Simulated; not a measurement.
# Sr2Ti2O6, r2SCAN: a self-consistent calculation at fixed positions

Program: an electronic-structure code (development build), plane waves with its own PAW datasets. The cell is strained, with displaced atoms. It was generated, and needn't be a real material.

## Input

Lengths are in Å, energies in eV and positions fractional. Keys for the starting density, mixing and convergence are left out.

```yaml
crystal:
  lattice:
    - [3.920712, -0.035201, -3.863673]
    - [-0.032058, 3.957672, 0.003143]
    - [3.860106, -0.028915, 3.803066]
  atoms:
    - { symbol: Sr, position: [0.991826, 0.504344, 0.501245] }
    - { symbol: Sr, position: [0.493981, 0.502874, 0.007387] }
    - { symbol: Ti, position: [0.008723, 0.99946, 0.998382] }
    - { symbol: Ti, position: [0.489344, 0.012192, 0.498892] }
    - { symbol: O, position: [0.241248, 0.000807, 0.2516] }
    - { symbol: O, position: [0.750366, 0.989137, 0.744705] }
    - { symbol: O, position: [0.000567, 0.487618, 0.996103] }
    - { symbol: O, position: [0.511504, 0.49137, 0.507303] }
    - { symbol: O, position: [0.243389, 0.014001, 0.741776] }
    - { symbol: O, position: [0.754117, 0.994637, 0.246529] }
kpoints:
  mp_grid: { grid: [3, 5, 4], shift: [0.0, 0.0, 0.0] }
magnetization:
  spin_polarized: false
scf:
  occupations: { method: tetrahedron }
hamiltonian:
  pseudopotentials: { kind: paw }
  xc: r2scan
basis:
  ecutwfc: 500
```

## Result

- Free energy: -15549.1434 eV per cell, -1554.9143 eV per atom (its zero depends on the PAW datasets)
- Valence electrons: 80
- k-points at the start of the run: 31
- Spin: not polarised

Electrons near each atom are the smooth valence density's integral over a sphere (radii in Å: Sr 1.40, Ti 1.40, O 0.95). The spheres may overlap, only waves up to 11 Å⁻¹ are summed, and the values aren't ionic charges.

| Atom | Electrons |
|---|---|
| Sr 1 | 8.06 |
| Sr 2 | 8.05 |
| Ti 3 | 12.17 |
| Ti 4 | 12.08 |
| O 5 | 5.81 |
| O 6 | 5.76 |
| O 7 | 5.77 |
| O 8 | 5.77 |
| O 9 | 5.83 |
| O 10 | 5.78 |

Long-wave Fourier components of the smooth valence density, as its integral over the cell times exp(-iG·r), in electrons:

| h k l | d, Å | Re | Im |
|---|---|---|---|
| 1 0 0 | 5.504 | 0.74 | -0.62 |
| 0 0 1 | 5.418 | -0.42 | 0.14 |
| 0 1 0 | 3.957 | 15.2 | -1.01 |
| 1 0 1 | 3.890 | 15.1 | -0.41 |
| 1 0 -1 | 3.833 | 15.2 | -0.73 |
| 1 -1 0 | 3.232 | 1.57 | -1.79 |
| 0 1 -1 | 3.212 | -0.56 | 0.61 |
| 1 1 0 | 3.194 | -0.36 | -0.72 |
| 0 1 1 | 3.180 | -0.06 | 0.31 |
| 1 -1 1 | 2.797 | 13.2 | 2.61 |
| 1 -1 -1 | 2.755 | 12.9 | 1.94 |
| 2 0 0 | 2.752 | 12.9 | -0.34 |
| 1 1 1 | 2.752 | 13.1 | -0.96 |
| 1 1 -1 | 2.751 | 13.0 | 0.42 |

This state isn't known to be the ground state.
